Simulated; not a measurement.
# Y4F12, a composed functional: a self-consistent calculation at fixed positions

Program: an electronic-structure code (development build), plane waves with its own PAW datasets. The cell matches entry 4124705 of the Crystallography Open Database, at 0.976 times its volume per atom.

## Input

Lengths are in Å, energies in eV and positions fractional. Keys for the starting density, mixing and convergence are left out.

```yaml
crystal:
  lattice:
    - [6.301522, 0.0, 0.0]
    - [0.0, 6.794495, 0.0]
    - [0.0, 0.0, 4.357404]
  atoms:
    - { symbol: "Y", position: [0.366, 0.25, 0.059] }
    - { symbol: "Y", position: [0.134, 0.75, 0.559] }
    - { symbol: "Y", position: [0.866, 0.25, 0.441] }
    - { symbol: "Y", position: [0.634, 0.75, 0.941] }
    - { symbol: F, position: [0.165, 0.06, 0.363] }
    - { symbol: F, position: [0.335, 0.94, 0.863] }
    - { symbol: F, position: [0.665, 0.44, 0.137] }
    - { symbol: F, position: [0.835, 0.56, 0.637] }
    - { symbol: F, position: [0.835, 0.94, 0.637] }
    - { symbol: F, position: [0.665, 0.06, 0.137] }
    - { symbol: F, position: [0.335, 0.56, 0.863] }
    - { symbol: F, position: [0.165, 0.44, 0.363] }
    - { symbol: F, position: [0.528, 0.25, 0.601] }
    - { symbol: F, position: [0.972, 0.75, 0.101] }
    - { symbol: F, position: [0.028, 0.25, 0.899] }
    - { symbol: F, position: [0.472, 0.75, 0.399] }
kpoints:
  mp_grid: { grid: [3, 3, 4], shift: [0.5, 0.0, 0.0] }
magnetization:
  spin_polarized: false
scf:
  occupations: { method: fermi_dirac }
  lower_state_search: "off"
hamiltonian:
  pseudopotentials: { kind: paw }
  xc: { exchange: { rpbe: 0.73, rpw86: 0.27 }, correlation: lda }
basis:
  ecutwfc: 420
```

## Result

- Free energy: -25516.4472 eV per cell, -1594.7780 eV per atom (its zero depends on the PAW datasets)
- Energy extrapolated to zero smearing: -25516.4472 eV per cell
- Valence electrons: 128
- k-points at the start of the run: 12
- Spin: not polarised

Electrons near each atom are the smooth valence density's integral over a sphere (radii in Å: Y 1.40, F 0.96). The spheres may overlap, only waves up to 11 Å⁻¹ are summed, and the values aren't ionic charges.

| Atom | Electrons |
|---|---|
| Y 1 | 8.90 |
| Y 2 | 8.90 |
| Y 3 | 8.90 |
| Y 4 | 8.90 |
| F 5 | 6.82 |
| F 6 | 6.82 |
| F 7 | 6.82 |
| F 8 | 6.82 |
| F 9 | 6.82 |
| F 10 | 6.82 |
| F 11 | 6.82 |
| F 12 | 6.82 |
| F 13 | 6.80 |
| F 14 | 6.80 |
| F 15 | 6.80 |
| F 16 | 6.80 |

Long-wave Fourier components of the smooth valence density, as its integral over the cell times exp(-iG·r), in electrons:

| h k l | d, Å | Re | Im |
|---|---|---|---|
| 0 1 1 | 3.668 | -8.34 | 0.00 |
| 0 1 -1 | 3.668 | 8.34 | 0.00 |
| 1 0 1 | 3.584 | -12.3 | 0.00 |
| 1 0 -1 | 3.584 | -12.3 | 0.00 |
| 0 2 0 | 3.397 | -12.9 | 0.00 |
| 1 1 1 | 3.170 | -9.26 | 0.00 |
| 1 1 -1 | 3.170 | -9.26 | 0.00 |
| 1 -1 1 | 3.170 | 9.26 | 0.00 |
| 1 -1 -1 | 3.170 | 9.26 | 0.00 |
| 2 0 0 | 3.151 | -2.97 | 0.00 |
| 2 1 0 | 2.858 | -1.69 | 0.00 |
| 2 -1 0 | 2.858 | 1.69 | 0.00 |
| 2 0 1 | 2.553 | -16.5 | 0.00 |
| 2 0 -1 | 2.553 | 16.5 | 0.00 |

This state isn't known to be the ground state.
